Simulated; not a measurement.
# Os4O8, PBE: a self-consistent calculation at fixed positions

Program: an electronic-structure code (development build), plane waves with its own PAW datasets. The cell is strained, with displaced atoms. It was generated, and needn't be a real material.

## Input

Lengths are in Å, energies in eV and positions fractional. Keys for the starting density, mixing and convergence are left out.

```yaml
crystal:
  lattice:
    - [4.462376, -0.063747, 0.005306]
    - [-0.059993, 4.631779, 3.205179]
    - [0.067501, -4.551016, 3.091023]
  atoms:
    - { symbol: Os, position: [0.002757, 0.988922, 0.980606] }
    - { symbol: Os, position: [0.003596, 0.473676, 0.483558] }
    - { symbol: Os, position: [0.492671, 0.507847, 0.024217] }
    - { symbol: Os, position: [0.5198, 0.000999, 0.506508] }
    - { symbol: O, position: [0.330304, 0.666243, 0.354033] }
    - { symbol: O, position: [0.307194, 0.112606, 0.821612] }
    - { symbol: O, position: [0.181176, 0.169631, 0.324486] }
    - { symbol: O, position: [0.190849, 0.657397, 0.851804] }
    - { symbol: O, position: [0.706477, 0.847545, 0.163686] }
    - { symbol: O, position: [0.718065, 0.360736, 0.656312] }
    - { symbol: O, position: [0.80191, 0.325646, 0.158249] }
    - { symbol: O, position: [0.84018, 0.84488, 0.642968] }
kpoints:
  mp_grid: { grid: [4, 4, 4], shift: [0.0, 0.5, 0.5] }
magnetization:
  spin_polarized: false
scf:
  occupations: { method: fermi_dirac }
  lower_state_search: "off"
hamiltonian:
  pseudopotentials: { kind: paw }
  xc: pbe
basis:
  ecutwfc: 420
```

## Result

- Free energy: -50066.4564 eV per cell, -4172.2047 eV per atom (its zero depends on the PAW datasets)
- Energy extrapolated to zero smearing: -50066.3439 eV per cell
- Valence electrons: 112
- k-points at the start of the run: 32
- Spin: not polarised

Electrons near each atom are the smooth valence density's integral over a sphere (radii in Å: Os 1.40, O 0.95). The spheres may overlap, only waves up to 11 Å⁻¹ are summed, and the values aren't ionic charges.

| Atom | Electrons |
|---|---|
| Os 1 | 15.87 |
| Os 2 | 15.88 |
| Os 3 | 15.28 |
| Os 4 | 15.51 |
| O 5 | 5.86 |
| O 6 | 5.87 |
| O 7 | 5.84 |
| O 8 | 5.76 |
| O 9 | 5.82 |
| O 10 | 5.82 |
| O 11 | 5.80 |
| O 12 | 5.81 |

Long-wave Fourier components of the smooth valence density, as its integral over the cell times exp(-iG·r), in electrons:

| h k l | d, Å | Re | Im |
|---|---|---|---|
| 0 1 0 | 5.253 | 1.41 | 0.24 |
| 0 0 1 | 5.131 | -0.91 | -1.51 |
| 0 1 -1 | 4.589 | 1.98 | -1.92 |
| 1 0 0 | 4.461 | 1.82 | 0.90 |
| 1 -1 0 | 3.424 | -0.47 | 2.82 |
| 1 0 1 | 3.397 | 0.92 | 0.22 |
| 1 1 0 | 3.378 | 1.80 | -1.50 |
| 1 0 -1 | 3.337 | -1.05 | -4.23 |
| 1 -1 1 | 3.245 | 44.6 | -4.63 |
| 1 1 -1 | 3.155 | 41.1 | 0.46 |
| 0 1 1 | 3.147 | -0.83 | 6.34 |
| 0 2 -1 | 2.779 | 0.59 | -6.99 |
| 0 1 -2 | 2.724 | 0.02 | 0.04 |
| 0 2 0 | 2.627 | 19.6 | 2.93 |

This state isn't known to be the ground state.
